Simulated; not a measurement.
# I4W4, PBE: a self-consistent calculation at fixed positions

Program: an electronic-structure code (development build), plane waves with its own PAW datasets. The cell is a known structure type with other elements put in, then strained and with its atoms displaced. It was generated, and needn't be a real material.

## Input

Lengths are in Å, energies in eV and positions fractional. Keys for the starting density, mixing and convergence are left out.

```yaml
crystal:
  lattice:
    - [5.644578, -0.001438, 0.018808]
    - [-0.001438, 5.547722, 0.00182]
    - [0.018808, 0.00182, 5.501168]
  atoms:
    - { symbol: I, position: [0.492109, 0.024193, 0.004626] }
    - { symbol: I, position: [0.97864, 0.986745, 0.499881] }
    - { symbol: I, position: [0.002282, 0.48925, 0.003979] }
    - { symbol: I, position: [0.497034, 0.489049, 0.520176] }
    - { symbol: W, position: [0.012606, 0.004127, 0.029617] }
    - { symbol: W, position: [0.998128, 0.529753, 0.484349] }
    - { symbol: W, position: [0.521621, 0.499518, 0.008572] }
    - { symbol: W, position: [0.48617, 0.985486, 0.4953] }
kpoints:
  mp_grid: { grid: [3, 3, 3], shift: [0.0, 0.5, 0.5] }
magnetization:
  spin_polarized: false
scf:
  occupations: { method: fermi_dirac }
  lower_state_search: "off"
hamiltonian:
  pseudopotentials: { kind: paw }
  xc: pbe
basis:
  ecutwfc: 420
```

## Result

- Free energy: -71572.4261 eV per cell, -8946.5533 eV per atom (its zero depends on the PAW datasets)
- Energy extrapolated to zero smearing: -71572.1749 eV per cell
- Valence electrons: 124
- k-points at the start of the run: 14
- Spin: not polarised

Electrons near each atom are the smooth valence density's integral over a sphere (radii in Å: I 1.40, W 1.40). The spheres may overlap, only waves up to 11 Å⁻¹ are summed, and the values aren't ionic charges.

| Atom | Electrons |
|---|---|
| I 1 | 15.34 |
| I 2 | 15.39 |
| I 3 | 15.34 |
| I 4 | 15.31 |
| W 5 | 12.50 |
| W 6 | 12.52 |
| W 7 | 12.50 |
| W 8 | 12.46 |

Long-wave Fourier components of the smooth valence density, as its integral over the cell times exp(-iG·r), in electrons:

| h k l | d, Å | Re | Im |
|---|---|---|---|
| 1 0 0 | 5.644 | 0.01 | 0.52 |
| 0 1 0 | 5.548 | 0.00 | -0.09 |
| 0 0 1 | 5.501 | -0.04 | -3.17 |
| 1 -1 0 | 3.958 | 0.35 | -5.16 |
| 1 1 0 | 3.956 | -0.09 | 2.06 |
| 1 0 1 | 3.953 | -0.14 | -4.39 |
| 1 0 -1 | 3.926 | 0.01 | 2.50 |
| 0 1 1 | 3.908 | -0.34 | -8.03 |
| 0 1 -1 | 3.905 | -0.71 | -3.58 |
| 1 1 1 | 3.220 | -11.0 | -3.60 |
| 1 -1 1 | 3.219 | -11.0 | -0.26 |
| 1 -1 -1 | 3.206 | -10.5 | -2.29 |
| 1 1 -1 | 3.204 | -10.5 | -5.64 |
| 2 0 0 | 2.822 | 64.3 | 1.95 |

This state isn't known to be the ground state.
